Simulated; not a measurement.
# Pt4In2Sr4, r2SCAN: a self-consistent calculation at fixed positions

Program: an electronic-structure code (development build), plane waves with its own PAW datasets. The cell is strained, with displaced atoms. It was generated, and needn't be a real material.

## Input

Lengths are in Å, energies in eV and positions fractional. Keys for the starting density, mixing and convergence are left out.

```yaml
crystal:
  lattice:
    - [5.426214, 3.200373, -0.113072]
    - [5.256613, -2.909643, -0.01413]
    - [2.068341, 0.187105, -8.060437]
  atoms:
    - { symbol: Pt, position: [0.290186, 0.002917, 0.994918] }
    - { symbol: Pt, position: [0.961216, 0.719609, 0.498364] }
    - { symbol: Pt, position: [0.723434, 0.953119, 0.042442] }
    - { symbol: Pt, position: [0.065689, 0.222158, 0.510847] }
    - { symbol: In, position: [0.115839, 0.914742, 0.730963] }
    - { symbol: In, position: [0.836854, 0.148977, 0.231387] }
    - { symbol: Sr, position: [0.482531, 0.25614, 0.635776] }
    - { symbol: Sr, position: [0.795009, 0.518089, 0.837421] }
    - { symbol: Sr, position: [0.495528, 0.818006, 0.356872] }
    - { symbol: Sr, position: [0.164635, 0.529843, 0.119735] }
kpoints:
  mp_grid: { grid: [4, 4, 3], shift: [0.5, 0.0, 0.5] }
magnetization:
  spin_polarized: false
scf:
  occupations: { method: fermi_dirac }
  lower_state_search: "off"
hamiltonian:
  pseudopotentials: { kind: paw }
  xc: r2scan
basis:
  ecutwfc: 500
```

## Result

- Free energy: -75597.7786 eV per cell, -7559.7779 eV per atom (its zero depends on the PAW datasets)
- Energy extrapolated to zero smearing: -75597.7047 eV per cell
- Valence electrons: 138
- k-points at the start of the run: 24
- Spin: not polarised

Electrons near each atom are the smooth valence density's integral over a sphere (radii in Å: Pt 1.40, In 1.40, Sr 1.40). The spheres may overlap, only waves up to 11 Å⁻¹ are summed, and the values aren't ionic charges.

| Atom | Electrons |
|---|---|
| Pt 1 | 16.96 |
| Pt 2 | 16.95 |
| Pt 3 | 17.10 |
| Pt 4 | 17.22 |
| In 5 | 11.79 |
| In 6 | 11.54 |
| Sr 7 | 8.03 |
| Sr 8 | 8.07 |
| Sr 9 | 8.15 |
| Sr 10 | 8.11 |

Long-wave Fourier components of the smooth valence density, as its integral over the cell times exp(-iG·r), in electrons:

| h k l | d, Å | Re | Im |
|---|---|---|---|
| 0 0 1 | 8.032 | -0.82 | -1.75 |
| 1 0 0 | 5.357 | 27.3 | -0.44 |
| 1 1 0 | 5.154 | -8.66 | -2.44 |
| 0 1 0 | 5.150 | 33.2 | 2.61 |
| 1 1 1 | 4.960 | 5.97 | 3.07 |
| 1 0 1 | 4.834 | -10.7 | 6.82 |
| 0 1 1 | 4.552 | 16.9 | 0.31 |
| 1 0 -1 | 4.156 | -31.1 | 0.47 |
| 0 1 -1 | 4.147 | 18.1 | 7.60 |
| 0 0 2 | 4.016 | 29.3 | -12.8 |
| 1 1 -1 | 3.903 | -8.40 | -1.52 |
| 1 1 2 | 3.660 | -7.09 | -1.94 |
| 1 0 2 | 3.497 | 6.26 | -12.0 |
| 0 1 2 | 3.337 | 1.64 | -0.77 |

This state isn't known to be the ground state.
